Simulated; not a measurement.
# Te6V2Hf2Ag2, PBE with spin-orbit coupling: a self-consistent calculation at fixed positions

Program: an electronic-structure code (development build), plane waves with its own PAW datasets. The cell is a known structure type with other elements put in, at an estimated volume. It was generated, and needn't be a real material.

## Input

Lengths are in Å, energies in eV and positions fractional. Keys for the starting density, mixing and convergence are left out.

```yaml
crystal:
  lattice:
    - [8.4441, 0.0, 0.0]
    - [0.0, 3.957494, 0.0]
    - [-3.735786, 0.0, 9.493562]
  atoms:
    - { symbol: Te, position: [0.09686, 0.75, 0.86516] }
    - { symbol: Te, position: [0.90314, 0.25, 0.13484] }
    - { symbol: V, position: [0.74309, 0.25, 0.71155] }
    - { symbol: V, position: [0.25691, 0.75, 0.28845] }
    - { symbol: Te, position: [0.45401, 0.25, 0.1274] }
    - { symbol: Te, position: [0.54599, 0.75, 0.8726] }
    - { symbol: Hf, position: [0.69567, 0.75, 0.16492] }
    - { symbol: Hf, position: [0.30433, 0.25, 0.83508] }
    - { symbol: Te, position: [0.73584, 0.75, 0.4349] }
    - { symbol: Te, position: [0.26416, 0.25, 0.5651] }
    - { symbol: Ag, position: [0.07244, 0.75, 0.60204] }
    - { symbol: Ag, position: [0.92756, 0.25, 0.39796] }
kpoints:
  mp_grid: { grid: [3, 5, 2], shift: [0.5, 0.5, 0.0] }
magnetization:
  noncollinear: true
  spin_orbit: true
scf:
  occupations: { method: gaussian, width: 0.0102 }
hamiltonian:
  pseudopotentials: { kind: paw_fr }
  xc: pbe
basis:
  ecutwfc: 420
```

## Result

- Free energy: -94381.3232 eV per cell, -7865.1103 eV per atom (its zero depends on the PAW datasets)
- Energy extrapolated to zero smearing: -94381.3220 eV per cell
- Valence electrons: 212
- k-points at the start of the run: 12
- Spin: spinor wavefunctions, with every site's spin moment under 0.01 μB

Electrons near each atom are the smooth valence density's integral over a sphere (radii in Å: Te 1.40, V 1.40, Hf 1.40, Ag 1.40). The spheres may overlap, only waves up to 11 Å⁻¹ are summed, and the values aren't ionic charges.

| Atom | Electrons |
|---|---|
| Te 1 | 14.28 |
| Te 2 | 14.28 |
| V 3 | 11.45 |
| V 4 | 11.45 |
| Te 5 | 14.31 |
| Te 6 | 14.31 |
| Hf 7 | 24.23 |
| Hf 8 | 24.23 |
| Te 9 | 14.29 |
| Te 10 | 14.29 |
| Ag 11 | 18.34 |
| Ag 12 | 18.34 |

Long-wave Fourier components of the smooth valence density, as its integral over the cell times exp(-iG·r), in electrons:

| h k l | d, Å | Re | Im |
|---|---|---|---|
| 0 0 1 | 9.494 | 3.55 | 0.00 |
| 1 0 0 | 7.858 | 8.01 | 0.00 |
| 1 0 -1 | 7.565 | -77.9 | 0.00 |
| 1 0 1 | 5.191 | 7.90 | 0.00 |
| 1 0 -2 | 4.942 | -8.44 | 0.00 |
| 0 0 2 | 4.747 | -17.0 | 0.00 |
| 2 0 -1 | 4.216 | -3.66 | 0.00 |
| 2 0 0 | 3.929 | -27.9 | 0.00 |
| 2 0 -2 | 3.782 | 28.7 | 0.00 |
| 0 1 1 | 3.653 | 11.1 | 0.00 |
| 0 1 -1 | 3.653 | -11.1 | 0.00 |
| 1 1 0 | 3.534 | -20.7 | 0.00 |
| 1 -1 0 | 3.534 | 20.7 | 0.00 |
| 1 0 2 | 3.531 | 30.0 | 0.00 |

A later search on this cell and these settings reached a state 281 meV per atom lower, so the state above isn't the ground state.
